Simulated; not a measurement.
# Cu4Hg6Rb, r2SCAN with spin-orbit coupling: a self-consistent calculation at fixed positions

Program: an electronic-structure code (development build), plane waves with its own PAW datasets. The cell is a known structure type with other elements put in, at an estimated volume. It was generated, and needn't be a real material.

## Input

Lengths are in Å, energies in eV and positions fractional. Keys for the starting density, mixing and convergence are left out.

```yaml
crystal:
  lattice:
    - [7.998106, 0.0, 0.0]
    - [-3.999053, 6.926567, 0.0]
    - [0.0, 0.0, 4.440895]
  atoms:
    - { symbol: Cu, position: [0.3333, 0.6667, 0.0] }
    - { symbol: Cu, position: [0.79309, 0.20691, 0.5] }
    - { symbol: Cu, position: [0.41382, 0.20691, 0.5] }
    - { symbol: Cu, position: [0.79309, 0.58618, 0.5] }
    - { symbol: Hg, position: [0.1965, 0.8035, 0.5] }
    - { symbol: Hg, position: [0.607, 0.8035, 0.5] }
    - { symbol: Hg, position: [0.1965, 0.393, 0.5] }
    - { symbol: Hg, position: [0.53468, 0.46532, 0.0] }
    - { symbol: Hg, position: [0.93064, 0.46532, 0.0] }
    - { symbol: Hg, position: [0.53468, 0.06936, 0.0] }
    - { symbol: Rb, position: [0.0, 0.0, 0.0] }
kpoints:
  mp_grid: { grid: [3, 3, 4], shift: [0.0, 0.0, 0.5] }
magnetization:
  noncollinear: true
  spin_orbit: true
scf:
  occupations: { method: fermi_dirac }
hamiltonian:
  pseudopotentials: { kind: paw_fr }
  xc: r2scan
basis:
  ecutwfc: 500
```

## Result

- Free energy: -112608.3320 eV per cell, -10237.1211 eV per atom (its zero depends on the PAW datasets)
- Energy extrapolated to zero smearing: -112608.2672 eV per cell
- Valence electrons: 205
- k-points at the start of the run: 8
- Spin: spinor wavefunctions, with every site's spin moment under 0.01 μB

Electrons near each atom are the smooth valence density's integral over a sphere (radii in Å: Cu 1.40, Hg 1.40, Rb 1.40). The spheres may overlap, only waves up to 11 Å⁻¹ are summed, and the values aren't ionic charges.

| Atom | Electrons |
|---|---|
| Cu 1 | 18.30 |
| Cu 2 | 18.25 |
| Cu 3 | 18.25 |
| Cu 4 | 18.25 |
| Hg 5 | 18.55 |
| Hg 6 | 18.56 |
| Hg 7 | 18.56 |
| Hg 8 | 18.54 |
| Hg 9 | 18.54 |
| Hg 10 | 18.54 |
| Rb 11 | 7.53 |

Long-wave Fourier components of the smooth valence density, as its integral over the cell times exp(-iG·r), in electrons:

| h k l | d, Å | Re | Im |
|---|---|---|---|
| 0 1 0 | 6.927 | -28.4 | -2.35 |
| 1 0 0 | 6.927 | -28.4 | 2.35 |
| 1 -1 0 | 6.927 | -28.4 | -2.35 |
| 0 0 1 | 4.441 | -27.4 | 0.00 |
| 1 1 0 | 3.999 | -5.01 | 0.00 |
| 1 -2 0 | 3.999 | -5.01 | 0.01 |
| 2 -1 0 | 3.999 | -5.01 | 0.01 |
| 0 1 1 | 3.739 | -11.1 | 5.24 |
| 0 1 -1 | 3.739 | -11.1 | 5.24 |
| 1 0 1 | 3.739 | -11.1 | -5.24 |
| 1 0 -1 | 3.739 | -11.1 | -5.24 |
| 1 -1 1 | 3.739 | -11.1 | 5.23 |
| 1 -1 -1 | 3.739 | -11.1 | 5.23 |
| 0 2 0 | 3.463 | -6.56 | -10.9 |

This state isn't known to be the ground state.
